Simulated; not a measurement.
# Rb2Pa2F12, PBE: a self-consistent calculation at fixed positions

Program: an electronic-structure code (development build), plane waves with its own PAW datasets. The cell is strained, with displaced atoms. It was generated, and needn't be a real material.

## Input

Lengths are in Å, energies in eV and positions fractional. Keys for the starting density, mixing and convergence are left out.

```yaml
crystal:
  lattice:
    - [4.000209, 5.899775, -0.055116]
    - [3.934321, -5.855676, 0.044065]
    - [0.008048, 0.048339, -5.801445]
  atoms:
    - { symbol: Rb, position: [0.241447, 0.738255, 0.552196] }
    - { symbol: Rb, position: [0.753102, 0.248068, 0.444822] }
    - { symbol: Pa, position: [0.504896, 0.004197, 0.99415] }
    - { symbol: Pa, position: [0.007142, 0.51376, 0.005188] }
    - { symbol: F, position: [0.431929, 0.566006, 0.860425] }
    - { symbol: F, position: [0.076375, 0.928889, 0.862075] }
    - { symbol: F, position: [0.571383, 0.419696, 0.149733] }
    - { symbol: F, position: [0.932204, 0.078167, 0.146437] }
    - { symbol: F, position: [0.684371, 0.923226, 0.750783] }
    - { symbol: F, position: [0.816868, 0.577029, 0.747963] }
    - { symbol: F, position: [0.922801, 0.683146, 0.246964] }
    - { symbol: F, position: [0.583742, 0.814255, 0.240967] }
    - { symbol: F, position: [0.312833, 0.076469, 0.237686] }
    - { symbol: F, position: [0.182611, 0.429131, 0.250543] }
    - { symbol: F, position: [0.06999, 0.310511, 0.757174] }
    - { symbol: F, position: [0.422911, 0.178055, 0.758787] }
kpoints:
  mp_grid: { grid: [3, 3, 3], shift: [0.5, 0.5, 0.0] }
magnetization:
  spin_polarized: false
scf:
  occupations: { method: fermi_dirac }
  lower_state_search: "off"
hamiltonian:
  pseudopotentials: { kind: paw }
  xc: pbe
basis:
  ecutwfc: 420
```

## Result

- Free energy: -43539.8930 eV per cell, -2721.2433 eV per atom (its zero depends on the PAW datasets)
- Energy extrapolated to zero smearing: -43539.8670 eV per cell
- Valence electrons: 128
- k-points at the start of the run: 14
- Spin: not polarised

Electrons near each atom are the smooth valence density's integral over a sphere (radii in Å: Rb 1.40, Pa 1.40, F 0.96). The spheres may overlap, only waves up to 11 Å⁻¹ are summed, and the values aren't ionic charges.

| Atom | Electrons |
|---|---|
| Rb 1 | 7.52 |
| Rb 2 | 7.52 |
| Pa 3 | 9.79 |
| Pa 4 | 9.76 |
| F 5 | 6.55 |
| F 6 | 6.56 |
| F 7 | 6.56 |
| F 8 | 6.56 |
| F 9 | 6.66 |
| F 10 | 6.64 |
| F 11 | 6.68 |
| F 12 | 6.63 |
| F 13 | 6.65 |
| F 14 | 6.66 |
| F 15 | 6.64 |
| F 16 | 6.67 |

Long-wave Fourier components of the smooth valence density, as the integral over the cell of the density times exp(-iG·r), in electrons:

| h k l | d, Å | Re | Im |
|---|---|---|---|
| 1 0 0 | 6.610 | 0.93 | 0.16 |
| 0 1 0 | 6.542 | -0.24 | 0.01 |
| 1 -1 0 | 5.877 | -12.2 | -0.46 |
| 0 0 1 | 5.801 | 23.5 | -0.55 |
| 1 0 1 | 4.385 | 0.43 | -1.64 |
| 0 1 -1 | 4.356 | 2.59 | -0.99 |
| 1 0 -1 | 4.335 | -2.06 | -0.34 |
| 0 1 1 | 4.325 | -0.23 | 0.71 |
| 1 -1 1 | 4.163 | 6.40 | -1.25 |
| 1 -1 -1 | 4.094 | 6.23 | -0.76 |
| 1 1 0 | 3.967 | -15.8 | 1.38 |
| 2 -1 0 | 3.529 | -1.67 | 0.56 |
| 1 -2 0 | 3.498 | 0.28 | 0.13 |
| 2 0 0 | 3.305 | 13.6 | -1.82 |

This state isn't known to be the ground state.
